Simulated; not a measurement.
# TaRh, a composed functional: a self-consistent calculation at fixed positions

Program: an electronic-structure code (development build), plane waves with its own PAW datasets. The cell is a known structure type with other elements put in, then strained and with its atoms displaced. It was generated, and needn't be a real material.

## Input

Lengths are in Å, energies in eV and positions fractional. Keys for the starting density, mixing and convergence are left out.

```yaml
crystal:
  lattice:
    - [3.046116, -0.005291, -0.004405]
    - [-0.005291, 3.013999, 0.025335]
    - [-0.004916, 0.028271, 3.397842]
  atoms:
    - { symbol: Ta, position: [0.510363, 0.429575, 0.534947] }
    - { symbol: Rh, position: [0.963276, 0.982015, 0.958168] }
kpoints:
  mp_grid: { grid: [6, 6, 5], shift: [0.0, 0.0, 0.5] }
magnetization:
  spin_polarized: false
scf:
  occupations: { method: fermi_dirac }
  lower_state_search: "off"
hamiltonian:
  pseudopotentials: { kind: paw }
  xc: { exchange: r2scan, correlation: pbe }
basis:
  ecutwfc: 500
```

## Result

- Free energy: -16357.1766 eV per cell, -8178.5883 eV per atom (its zero depends on the PAW datasets)
- Energy extrapolated to zero smearing: -16357.1365 eV per cell
- Valence electrons: 30
- k-points at the start of the run: 92
- Spin: not polarised

Electrons near each atom are the smooth valence density's integral over a sphere (radii in Å: Ta 1.40, Rh 1.40). The spheres may overlap, only waves up to 11 Å⁻¹ are summed, and the values aren't ionic charges.

| Atom | Electrons |
|---|---|
| Ta 1 | 11.42 |
| Rh 2 | 16.71 |

Long-wave Fourier components of the smooth valence density, as its integral over the cell times exp(-iG·r), in electrons:

| h k l | d, Å | Re | Im |
|---|---|---|---|
| 0 0 1 | 3.397 | 4.05 | 4.76 |
| 1 0 0 | 3.046 | 3.95 | 2.96 |
| 0 1 0 | 3.014 | 4.80 | -1.64 |
| 0 1 1 | 2.273 | 11.7 | 3.89 |
| 1 0 -1 | 2.271 | 12.3 | 0.42 |
| 1 0 1 | 2.265 | 11.1 | 2.55 |
| 0 1 -1 | 2.236 | 11.0 | 1.42 |
| 1 -1 0 | 2.146 | 10.7 | -1.03 |
| 1 1 0 | 2.139 | 10.5 | 3.92 |
| 1 -1 -1 | 1.826 | 2.90 | -0.02 |
| 1 1 1 | 1.818 | 1.85 | 2.76 |
| 1 -1 1 | 1.803 | 3.06 | 3.88 |
| 1 1 -1 | 1.802 | 3.23 | -1.09 |
| 0 0 2 | 1.699 | 6.36 | 1.50 |

This state isn't known to be the ground state.
